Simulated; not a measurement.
# Cr8Ti4, PBE: a self-consistent calculation at fixed positions

Program: an electronic-structure code (development build), plane waves with its own PAW datasets. The cell matches entry 1525361 of the Crystallography Open Database, at 1.046 times its volume per atom.

## Input

Lengths are in Å, energies in eV and positions fractional. Keys for the starting density, mixing and convergence are left out.

```yaml
crystal:
  lattice:
    - [5.006681, 0.0, 0.0]
    - [-2.50334, 4.335916, 0.0]
    - [0.0, 0.0, 8.126213]
  atoms:
    - { symbol: Cr, position: [0.833, 0.666, 0.25] }
    - { symbol: Cr, position: [0.167, 0.833, 0.75] }
    - { symbol: Cr, position: [0.334, 0.167, 0.25] }
    - { symbol: Cr, position: [0.167, 0.334, 0.75] }
    - { symbol: Cr, position: [0.833, 0.167, 0.25] }
    - { symbol: Cr, position: [0.666, 0.833, 0.75] }
    - { symbol: Cr, position: [0.0, 0.0, 0.0] }
    - { symbol: Cr, position: [0.0, 0.0, 0.5] }
    - { symbol: Ti, position: [0.3333, 0.6667, 0.0625] }
    - { symbol: Ti, position: [0.6666, 0.3333, 0.5625] }
    - { symbol: Ti, position: [0.3333, 0.6667, 0.4375] }
    - { symbol: Ti, position: [0.6667, 0.3334, 0.9375] }
kpoints:
  mp_grid: { grid: [4, 4, 3], shift: [0.0, 0.0, 0.0] }
magnetization:
  spin_polarized: false
scf:
  occupations: { method: fermi_dirac }
  lower_state_search: "off"
hamiltonian:
  pseudopotentials: { kind: paw }
  xc: pbe
basis:
  ecutwfc: 420
```

## Result

- Free energy: -37021.1352 eV per cell, -3085.0946 eV per atom (its zero depends on the PAW datasets)
- Energy extrapolated to zero smearing: -37020.9698 eV per cell
- Valence electrons: 160
- k-points at the start of the run: 17
- Spin: not polarised

Electrons near each atom are the smooth valence density's integral over a sphere (radii in Å: Cr 1.40, Ti 1.40). The spheres may overlap, only waves up to 11 Å⁻¹ are summed, and the values aren't ionic charges.

| Atom | Electrons |
|---|---|
| Cr 1 | 13.69 |
| Cr 2 | 13.69 |
| Cr 3 | 13.69 |
| Cr 4 | 13.69 |
| Cr 5 | 13.69 |
| Cr 6 | 13.69 |
| Cr 7 | 13.70 |
| Cr 8 | 13.70 |
| Ti 9 | 10.79 |
| Ti 10 | 10.79 |
| Ti 11 | 10.79 |
| Ti 12 | 10.79 |

Long-wave Fourier components of the smooth valence density, as its integral over the cell times exp(-iG·r), in electrons:

| h k l | d, Å | Re | Im |
|---|---|---|---|
| 1 0 0 | 4.336 | 15.6 | 0.00 |
| 0 1 0 | 4.336 | 15.6 | 0.00 |
| 1 -1 0 | 4.336 | 15.6 | -0.01 |
| 0 0 2 | 4.063 | -19.2 | 0.00 |
| 0 1 1 | 3.825 | -7.36 | 0.00 |
| 0 1 -1 | 3.825 | 7.35 | 0.00 |
| 1 0 1 | 3.825 | 7.36 | 0.00 |
| 1 0 -1 | 3.825 | -7.35 | 0.00 |
| 1 -1 1 | 3.825 | -7.36 | 0.00 |
| 1 -1 -1 | 3.825 | 7.36 | 0.00 |
| 1 0 2 | 2.965 | -0.73 | 0.00 |
| 1 0 -2 | 2.965 | -0.72 | 0.00 |
| 0 1 2 | 2.965 | -0.73 | 0.00 |
| 0 1 -2 | 2.965 | -0.72 | 0.00 |

This state isn't known to be the ground state.
